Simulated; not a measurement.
# Cs2SbAgCl6, Hartree-Fock: a self-consistent calculation at fixed positions

Program: an electronic-structure code (development build), plane waves with its own PAW datasets. The cell is strained, with displaced atoms. It was generated, and needn't be a real material.

## Input

Lengths are in Å, energies in eV and positions fractional. Keys for the starting density, mixing and convergence are left out.

```yaml
crystal:
  lattice:
    - [0.117652, 5.153363, 5.079452]
    - [5.282238, -0.019602, 5.216705]
    - [5.201444, 5.209822, 0.061192]
  atoms:
    - { symbol: Cs, position: [0.281296, 0.258689, 0.251863] }
    - { symbol: Cs, position: [0.734196, 0.751753, 0.755407] }
    - { symbol: Sb, position: [0.999216, 0.019628, 0.972803] }
    - { symbol: Ag, position: [0.515147, 0.468599, 0.506762] }
    - { symbol: Cl, position: [0.758492, 0.240024, 0.253508] }
    - { symbol: Cl, position: [0.267671, 0.74696, 0.215846] }
    - { symbol: Cl, position: [0.220711, 0.770039, 0.724459] }
    - { symbol: Cl, position: [0.764889, 0.229431, 0.748025] }
    - { symbol: Cl, position: [0.247652, 0.269134, 0.735503] }
    - { symbol: Cl, position: [0.73669, 0.744991, 0.24934] }
kpoints:
  mp_grid: { grid: [2, 2, 2], shift: [0, 0, 0] }
magnetization:
  spin_polarized: false
scf:
  occupations: { method: cold, width: 0.0446 }
hamiltonian:
  pseudopotentials: { kind: paw }
  xc: hf
basis:
  ecutwfc: 420
```

## Result

The hybrid ran on the mesh above. Its free energy and density were then corrected to a 3×3×3 mesh, by adding the change that a PBE run showed between the two meshes.

- Free energy: -31570.5893 eV per cell, -3157.0589 eV per atom (its zero depends on the PAW datasets)
- Valence electrons: 94
- k-points at the start of the run: 8
- Spin: not polarised

Electrons near each atom are the smooth valence density's integral over a sphere (radii in Å: Cs 1.40, Sb 1.40, Ag 1.40, Cl 1.28). The spheres may overlap, only waves up to 11 Å⁻¹ are summed, and the values aren't ionic charges.

| Atom | Electrons |
|---|---|
| Cs 1 | 6.68 |
| Cs 2 | 6.68 |
| Sb 3 | 12.76 |
| Ag 4 | 18.12 |
| Cl 5 | 6.35 |
| Cl 6 | 6.31 |
| Cl 7 | 6.31 |
| Cl 8 | 6.38 |
| Cl 9 | 6.37 |
| Cl 10 | 6.31 |

Long-wave Fourier components of the smooth valence density, as its integral over the cell times exp(-iG·r), in electrons:

| h k l | d, Å | Re | Im |
|---|---|---|---|
| 0 1 0 | 6.054 | -3.60 | -4.58 |
| 1 1 1 | 6.023 | -4.12 | -0.75 |
| 0 0 1 | 5.928 | -4.86 | 2.66 |
| 1 0 0 | 5.842 | -5.36 | 1.78 |
| 1 0 1 | 5.191 | 27.1 | 3.10 |
| 0 1 1 | 5.180 | 27.2 | 5.46 |
| 1 1 0 | 5.114 | 27.5 | 1.22 |
| 1 2 1 | 3.712 | 23.0 | 2.54 |
| 1 1 2 | 3.680 | 23.7 | -1.01 |
| 0 1 -1 | 3.671 | 22.8 | 0.75 |
| 1 -1 0 | 3.653 | 23.1 | -1.45 |
| 2 1 1 | 3.616 | 22.6 | -0.43 |
| 1 0 -1 | 3.571 | 22.7 | -4.42 |
| 1 2 2 | 3.156 | -4.22 | -1.50 |

This state isn't known to be the ground state.
